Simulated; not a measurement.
# Ba2Ti2O6, r2SCAN +U: a self-consistent calculation at fixed positions

Program: an electronic-structure code (development build), plane waves with its own PAW datasets. The cell matches entry 1559964 of the Crystallography Open Database, at 1.037 times its volume per atom.

## Input

Lengths are in Å, energies in eV and positions fractional. Keys for the starting density, mixing and convergence are left out.

```yaml
crystal:
  lattice:
    - [4.03878973, 0.0, 0.0]
    - [0.0, 8.07757946, 0.0]
    - [0.0, 0.0, 4.07173379]
  atoms:
    - { symbol: Ba, position: [0.0, 0.0, 0.0] }
    - { symbol: Ba, position: [0.0, 0.5, 0.0] }
    - { symbol: Ti, position: [0.5, 0.25, 0.522] }
    - { symbol: Ti, position: [0.5, 0.75, 0.522] }
    - { symbol: O, position: [0.5, 0.25, 0.979] }
    - { symbol: O, position: [0.5, 0.75, 0.979] }
    - { symbol: O, position: [0.5, 0.0, 0.488] }
    - { symbol: O, position: [0.5, 0.5, 0.488] }
    - { symbol: O, position: [0.0, 0.25, 0.488] }
    - { symbol: O, position: [0.0, 0.75, 0.488] }
kpoints:
  mp_grid: { grid: [5, 3, 5], shift: [0.5, 0.5, 0.5] }
magnetization:
  spin_polarized: true
scf:
  occupations: { method: gaussian, width: 0.1341 }
hamiltonian:
  pseudopotentials: { kind: paw }
  xc: r2scan
  hubbard:
    projectors: all-electron-ortho-atomic
    sites: [{ species: Ti, l: d, u: 6.04, j: 0.79 }]
basis:
  ecutwfc: 500
```

## Result

- Free energy: -20358.7882 eV per cell, -2035.8788 eV per atom (its zero depends on the PAW datasets)
- Energy extrapolated to zero smearing: -20358.7882 eV per cell
- Valence electrons: 80
- k-points at the start of the run: 18
- Spin: collinear, with every site's spin moment under 0.01 μB

Electrons near each atom are the smooth valence density's integral over a sphere (radii in Å: Ba 1.40, Ti 1.40, O 0.95). The spheres may overlap, only waves up to 11 Å⁻¹ are summed, and the values aren't ionic charges.

| Atom | Electrons |
|---|---|
| Ba 1 | 7.42 |
| Ba 2 | 7.42 |
| Ti 3 | 11.45 |
| Ti 4 | 11.45 |
| O 5 | 5.77 |
| O 6 | 5.77 |
| O 7 | 5.75 |
| O 8 | 5.75 |
| O 9 | 5.75 |
| O 10 | 5.75 |

Long-wave Fourier components of the smooth valence density, as its integral over the cell times exp(-iG·r), in electrons:

| h k l | d, Å | Re | Im |
|---|---|---|---|
| 0 0 1 | 4.072 | -16.8 | 2.21 |
| 0 2 0 | 4.039 | -16.9 | 0.00 |
| 1 0 0 | 4.039 | -16.9 | 0.00 |
| 0 2 1 | 2.867 | 10.9 | -3.11 |
| 0 2 -1 | 2.867 | 10.9 | 3.11 |
| 1 0 1 | 2.867 | 10.9 | -3.11 |
| 1 0 -1 | 2.867 | 10.9 | 3.11 |
| 1 2 0 | 2.856 | 10.9 | 0.00 |
| 1 -2 0 | 2.856 | 10.9 | 0.00 |
| 1 2 1 | 2.338 | 14.7 | 3.72 |
| 1 2 -1 | 2.338 | 14.7 | -3.72 |
| 1 -2 1 | 2.338 | 14.7 | 3.72 |
| 1 -2 -1 | 2.338 | 14.7 | -3.72 |
| 0 0 2 | 2.036 | 29.8 | 0.96 |

This state isn't known to be the ground state.
